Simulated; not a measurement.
# Bi2O2I2, r2SCAN: a self-consistent calculation at fixed positions

Program: an electronic-structure code (development build), plane waves with its own PAW datasets. The cell matches entry 4341500 of the Crystallography Open Database, at 0.974 times its volume per atom.

## Input

Lengths are in Å, energies in eV and positions fractional. Keys for the starting density, mixing and convergence are left out.

```yaml
crystal:
  lattice:
    - [3.959259, 0.0, 0.0]
    - [0.0, 3.959259, 0.0]
    - [0.0, 0.0, 9.07525]
  atoms:
    - { symbol: Bi, position: [0.25, 0.25, 0.13358] }
    - { symbol: Bi, position: [0.75, 0.75, 0.86642] }
    - { symbol: O, position: [0.25, 0.75, 0.0] }
    - { symbol: O, position: [0.75, 0.25, 0.0] }
    - { symbol: I, position: [0.25, 0.25, 0.66586] }
    - { symbol: I, position: [0.75, 0.75, 0.33414] }
kpoints:
  mp_grid: { grid: [5, 5, 2], shift: [0.0, 0.0, 0.0] }
magnetization:
  spin_polarized: false
scf:
  occupations: { method: fermi_dirac }
  lower_state_search: "off"
hamiltonian:
  pseudopotentials: { kind: paw }
  xc: r2scan
basis:
  ecutwfc: 500
```

## Result

- Free energy: -41016.3263 eV per cell, -6836.0544 eV per atom (its zero depends on the PAW datasets)
- Energy extrapolated to zero smearing: -41016.3262 eV per cell
- Valence electrons: 76
- k-points at the start of the run: 12
- Spin: not polarised

Electrons near each atom are the smooth valence density's integral over a sphere (radii in Å: Bi 1.40, O 0.95, I 1.40). The spheres may overlap, only waves up to 11 Å⁻¹ are summed, and the values aren't ionic charges.

| Atom | Electrons |
|---|---|
| Bi 1 | 12.61 |
| Bi 2 | 12.61 |
| O 3 | 5.69 |
| O 4 | 5.69 |
| I 5 | 15.13 |
| I 6 | 15.13 |

Long-wave Fourier components of the smooth valence density, as its integral over the cell times exp(-iG·r), in electrons:

| h k l | d, Å | Re | Im |
|---|---|---|---|
| 0 0 1 | 9.075 | 13.8 | 0.00 |
| 0 0 2 | 4.538 | -4.77 | 0.00 |
| 0 1 1 | 3.629 | 6.44 | 0.00 |
| 0 1 -1 | 3.629 | -6.44 | 0.00 |
| 1 0 1 | 3.629 | 6.44 | 0.00 |
| 1 0 -1 | 3.629 | -6.44 | 0.00 |
| 0 0 3 | 3.025 | 16.5 | 0.00 |
| 0 1 2 | 2.983 | -33.0 | 0.00 |
| 0 1 -2 | 2.983 | 33.0 | 0.00 |
| 1 0 2 | 2.983 | -33.0 | 0.00 |
| 1 0 -2 | 2.983 | 33.0 | 0.00 |
| 1 1 0 | 2.800 | -24.9 | 0.00 |
| 1 -1 0 | 2.800 | 24.9 | 0.00 |
| 1 1 1 | 2.675 | 8.30 | 0.00 |

This state isn't known to be the ground state.
